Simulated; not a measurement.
# IrTb2Si4Al6, PBEsol: a self-consistent calculation at fixed positions

Program: an electronic-structure code (development build), plane waves with its own PAW datasets. The cell is a slab in vacuum. It was generated, and needn't be a real material.

## Input

Lengths are in Å, energies in eV and positions fractional. Keys for the starting density, mixing and convergence are left out.

```yaml
crystal:
  lattice:
    - [6.922049, 0.0, 0.0]
    - [2.30702, 16.329803, 0.0]
    - [0.0, 0.0, 9.254106]
  atoms:
    - { symbol: Ir, position: [0.747032, 0.009538, 0.117795] }
    - { symbol: Tb, position: [0.301131, 0.306286, 0.103449] }
    - { symbol: Tb, position: [0.178858, 0.700614, 0.110702] }
    - { symbol: Si, position: [0.62361, 0.397203, 0.102728] }
    - { symbol: Si, position: [0.861295, 0.587455, 0.102953] }
    - { symbol: Al, position: [0.045644, 0.046546, 0.096242] }
    - { symbol: Al, position: [0.378329, 0.957183, 0.114255] }
    - { symbol: Al, position: [0.931367, 0.441515, 0.077766] }
    - { symbol: Al, position: [0.593625, 0.548575, 0.114765] }
    - { symbol: Si, position: [0.981623, 0.202535, 0.125195] }
    - { symbol: Si, position: [0.431614, 0.814125, 0.10102] }
    - { symbol: Al, position: [0.700038, 0.132681, 0.114516] }
    - { symbol: Al, position: [0.785908, 0.848151, 0.109164] }
kpoints:
  mp_grid: { grid: [3, 2, 1], shift: [0.0, 0.5, 0.0] }
magnetization:
  spin_polarized: false
scf:
  occupations: { method: fermi_dirac }
  lower_state_search: "off"
hamiltonian:
  pseudopotentials: { kind: paw }
  xc: pbesol
basis:
  ecutwfc: 420
```

## Result

- Free energy: -37079.7182 eV per cell, -2852.2860 eV per atom (its zero depends on the PAW datasets)
- Energy extrapolated to zero smearing: -37078.7292 eV per cell
- Valence electrons: 89
- k-points at the start of the run: 3
- Spin: not polarised

Electrons near each atom are the smooth valence density's integral over a sphere (radii in Å: Ir 1.40, Tb 1.40, Si 1.40, Al 1.40). The spheres may overlap, only waves up to 11 Å⁻¹ are summed, and the values aren't ionic charges.

| Atom | Electrons |
|---|---|
| Ir 1 | 16.25 |
| Tb 2 | 16.81 |
| Tb 3 | 16.80 |
| Si 4 | 3.13 |
| Si 5 | 3.35 |
| Al 6 | 2.31 |
| Al 7 | 1.94 |
| Al 8 | 2.09 |
| Al 9 | 2.28 |
| Si 10 | 3.03 |
| Si 11 | 3.17 |
| Al 12 | 2.87 |
| Al 13 | 1.77 |

Long-wave Fourier components of the smooth valence density, as its integral over the cell times exp(-iG·r), in electrons:

| h k l | d, Å | Re | Im |
|---|---|---|---|
| 0 1 0 | 16.330 | 4.61 | -1.19 |
| 0 0 1 | 9.254 | 62.5 | -51.0 |
| 0 2 0 | 8.165 | -7.15 | 0.11 |
| 0 1 1 | 8.051 | 1.83 | -4.89 |
| 0 1 -1 | 8.051 | 2.53 | 2.77 |
| 1 0 0 | 6.854 | 2.24 | -7.21 |
| 1 1 0 | 6.661 | 1.49 | 26.5 |
| 0 2 1 | 6.122 | -7.04 | 5.06 |
| 0 2 -1 | 6.122 | -5.31 | -3.61 |
| 1 -1 0 | 6.026 | -2.59 | 12.3 |
| 1 2 0 | 5.653 | 2.97 | 25.8 |
| 1 0 1 | 5.508 | -2.73 | -8.25 |
| 1 0 -1 | 5.508 | 5.78 | -5.49 |
| 0 3 0 | 5.443 | 34.0 | -4.34 |

This state isn't known to be the ground state.
